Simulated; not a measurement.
# Fe2O4Ag2, r2SCAN: a self-consistent calculation at fixed positions

Program: an electronic-structure code (development build), plane waves with its own PAW datasets. The cell matches entry 2105341 of the Crystallography Open Database, at 1.016 times its volume per atom.

## Input

Lengths are in Å, energies in eV and positions fractional. Keys for the starting density, mixing and convergence are left out.

```yaml
crystal:
  lattice:
    - [1.52747, 2.645655, 0.0]
    - [-1.52747, 2.645655, 0.0]
    - [0.0, 0.0, 12.460018]
  atoms:
    - { symbol: Fe, position: [0.0, 0.0, 0.0] }
    - { symbol: Fe, position: [0.0, 0.0, 0.5] }
    - { symbol: O, position: [0.3333, 0.3334, 0.0833] }
    - { symbol: O, position: [0.6666, 0.6667, 0.5833] }
    - { symbol: O, position: [0.3333, 0.3334, 0.4167] }
    - { symbol: O, position: [0.6667, 0.6667, 0.9167] }
    - { symbol: Ag, position: [0.3333, 0.3334, 0.25] }
    - { symbol: Ag, position: [0.6666, 0.6667, 0.75] }
kpoints:
  mp_grid: { grid: [7, 7, 2], shift: [0.0, 0.0, 0.5] }
magnetization:
  spin_polarized: false
scf:
  occupations: { method: fermi_dirac }
  lower_state_search: "off"
hamiltonian:
  pseudopotentials: { kind: paw }
  xc: r2scan
basis:
  ecutwfc: 500
```

## Result

- Free energy: -26449.4710 eV per cell, -3306.1839 eV per atom (its zero depends on the PAW datasets)
- Energy extrapolated to zero smearing: -26449.2807 eV per cell
- Valence electrons: 94
- k-points at the start of the run: 49
- Spin: not polarised

Electrons near each atom are the smooth valence density's integral over a sphere (radii in Å: Fe 1.40, O 0.95, Ag 1.40). The spheres may overlap, only waves up to 11 Å⁻¹ are summed, and the values aren't ionic charges.

| Atom | Electrons |
|---|---|
| Fe 1 | 15.87 |
| Fe 2 | 15.87 |
| O 3 | 5.65 |
| O 4 | 5.65 |
| O 5 | 5.65 |
| O 6 | 5.65 |
| Ag 7 | 18.10 |
| Ag 8 | 18.10 |

Long-wave Fourier components of the smooth valence density, as its integral over the cell times exp(-iG·r), in electrons:

| h k l | d, Å | Re | Im |
|---|---|---|---|
| 0 0 2 | 6.230 | 6.22 | 0.00 |
| 0 0 4 | 3.115 | 39.9 | 0.00 |
| 0 1 0 | 2.646 | 1.49 | 0.01 |
| 1 0 0 | 2.646 | 1.49 | 0.00 |
| 1 1 0 | 2.646 | 1.50 | 0.00 |
| 0 1 1 | 2.588 | -26.2 | 0.01 |
| 0 1 -1 | 2.588 | 26.2 | -0.01 |
| 1 0 1 | 2.588 | -26.2 | -0.01 |
| 1 0 -1 | 2.588 | 26.2 | 0.01 |
| 1 1 1 | 2.588 | 26.2 | 0.00 |
| 1 1 -1 | 2.588 | -26.2 | 0.00 |
| 0 1 2 | 2.435 | 26.6 | 0.00 |
| 0 1 -2 | 2.435 | 26.6 | 0.00 |
| 1 0 2 | 2.435 | 26.6 | 0.00 |

This state isn't known to be the ground state.
